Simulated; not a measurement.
# FeTi, a composed functional: a self-consistent calculation at fixed positions

Program: an electronic-structure code (development build), plane waves with its own PAW datasets. The cell is a known structure type with other elements put in, at an estimated volume. It was generated, and needn't be a real material.

## Input

Lengths are in Å, energies in eV and positions fractional. Keys for the starting density, mixing and convergence are left out.

```yaml
crystal:
  lattice:
    - [3.048691, 0.0, 0.0]
    - [0.0, 3.048691, 0.0]
    - [0.0, 0.0, 3.048691]
  atoms:
    - { symbol: Fe, position: [0.5, 0.5, 0.5], spin: 4.0 }
    - { symbol: Ti, position: [0.0, 0.0, 0.0], spin: 1.0 }
kpoints:
  mp_grid: { grid: [6, 6, 6], shift: [0, 0, 0] }
magnetization:
  spin_polarized: true
scf:
  occupations: { method: cold, width: 0.0201 }
hamiltonian:
  pseudopotentials: { kind: paw }
  xc:
    exchange: pbe
    correlation: pbe
    exx: { coeff: 0.43, omega: 0.261 }
basis:
  ecutwfc: 420
```

## Result

- Free energy: -6977.4630 eV per cell, -3488.7315 eV per atom (its zero depends on the PAW datasets)
- Energy extrapolated to zero smearing: -6977.4630 eV per cell
- Valence electrons: 28
- k-points at the start of the run: 20
- Spin: collinear
- Total spin moment of the cell: about 0.8 μB

Electrons near each atom are the smooth valence density's integral over a sphere (radii in Å: Fe 1.40, Ti 1.40). The spheres may overlap, only waves up to 11 Å⁻¹ are summed, and the values aren't ionic charges. The spin moments are the program's own, from other spheres that don't overlap.

| Atom | Electrons | Spin moment, μB |
|---|---|---|
| Fe 1 | 15.70 | 3.07 |
| Ti 2 | 11.10 | -1.40 |

Long-wave Fourier components of the smooth valence density, as its integral over the cell times exp(-iG·r), in electrons:

| h k l | d, Å | Re | Im |
|---|---|---|---|
| 0 0 1 | 3.049 | -4.16 | 0.00 |
| 0 1 0 | 3.049 | -4.16 | 0.00 |
| 1 0 0 | 3.049 | -4.16 | 0.00 |
| 0 1 1 | 2.156 | 14.1 | 0.00 |
| 0 1 -1 | 2.156 | 14.1 | 0.00 |
| 1 0 1 | 2.156 | 14.2 | 0.00 |
| 1 0 -1 | 2.156 | 14.2 | 0.00 |
| 1 1 0 | 2.156 | 14.1 | 0.00 |
| 1 -1 0 | 2.156 | 14.1 | 0.00 |
| 1 1 1 | 1.760 | -3.36 | 0.00 |
| 1 1 -1 | 1.760 | -3.25 | 0.00 |
| 1 -1 1 | 1.760 | -3.36 | 0.00 |
| 1 -1 -1 | 1.760 | -3.25 | 0.00 |
| 0 0 2 | 1.524 | 9.19 | 0.00 |

This state isn't known to be the ground state.
